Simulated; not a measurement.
# Br3NLi6As, r2SCAN: a self-consistent calculation at fixed positions

Program: an electronic-structure code (development build), plane waves with its own PAW datasets. The cell is a crystal's, with a point defect. It was generated, and needn't be a real material.

## Input

Lengths are in Å, energies in eV and positions fractional. Keys for the starting density, mixing and convergence are left out.

```yaml
crystal:
  lattice:
    - [-0.00127, 4.654516, 4.656777]
    - [4.656871, -0.000958, 4.656466]
    - [4.65586, 4.653193, 5.3e-05]
  atoms:
    - { symbol: Br, position: [0.000996, 0.993781, 0.993705] }
    - { symbol: Br, position: [0.729867, 0.764371, 0.742875] }
    - { symbol: Br, position: [0.243774, 0.258865, 0.237587] }
    - { symbol: "N", position: [0.511571, 0.49692, 0.496855] }
    - { symbol: Li, position: [0.326048, 0.687388, 0.31332] }
    - { symbol: Li, position: [0.319573, 0.686222, 0.677555] }
    - { symbol: Li, position: [0.687649, 0.31357, 0.682933] }
    - { symbol: Li, position: [0.66221, 0.325494, 0.318572] }
    - { symbol: Li, position: [0.318686, 0.317121, 0.693833] }
    - { symbol: Li, position: [0.679678, 0.681102, 0.337453] }
    - { symbol: As, position: [0.970762, 0.485316, 0.025894] }
kpoints:
  mp_grid: { grid: [4, 4, 4], shift: [0.0, 0.0, 0.0] }
magnetization:
  spin_polarized: false
scf:
  occupations: { method: fermi_dirac, width: 0.0201 }
  lower_state_search: "off"
hamiltonian:
  pseudopotentials: { kind: paw }
  xc: r2scan
basis:
  ecutwfc: 500
```

## Result

- Free energy: -14864.1992 eV per cell, -1351.2908 eV per atom (its zero depends on the PAW datasets)
- Energy extrapolated to zero smearing: -14864.1941 eV per cell
- Valence electrons: 59
- k-points at the start of the run: 36
- Spin: not polarised

Electrons near each atom are the smooth valence density's integral over a sphere (radii in Å: Br 1.40, N 1.02, Li 1.40, As 1.40). The spheres may overlap, only waves up to 11 Å⁻¹ are summed, and the values aren't ionic charges.

| Atom | Electrons |
|---|---|
| Br 1 | 6.07 |
| Br 2 | 6.15 |
| Br 3 | 6.23 |
| N 4 | 5.19 |
| Li 5 | 3.37 |
| Li 6 | 3.51 |
| Li 7 | 3.47 |
| Li 8 | 4.00 |
| Li 9 | 3.54 |
| Li 10 | 3.87 |
| As 11 | 14.37 |

Long-wave Fourier components of the smooth valence density, as its integral over the cell times exp(-iG·r), in electrons:

| h k l | d, Å | Re | Im |
|---|---|---|---|
| 1 0 0 | 5.377 | 6.68 | 2.67 |
| 0 1 0 | 5.377 | -18.3 | -1.00 |
| 1 1 1 | 5.375 | -18.3 | -0.77 |
| 0 0 1 | 5.375 | 7.63 | -1.76 |
| 0 1 1 | 4.657 | -6.48 | 1.25 |
| 1 1 0 | 4.657 | -6.08 | -3.73 |
| 1 0 1 | 4.654 | 18.9 | -1.24 |
| 1 0 -1 | 3.293 | 23.2 | 2.65 |
| 1 -1 0 | 3.293 | 2.50 | -0.55 |
| 1 2 1 | 3.293 | 23.4 | 2.58 |
| 2 1 1 | 3.292 | 2.80 | -1.59 |
| 0 1 -1 | 3.292 | 2.63 | -4.00 |
| 1 1 2 | 3.291 | 2.20 | 0.97 |
| 1 -1 -1 | 2.808 | -9.37 | -1.97 |

This state isn't known to be the ground state.
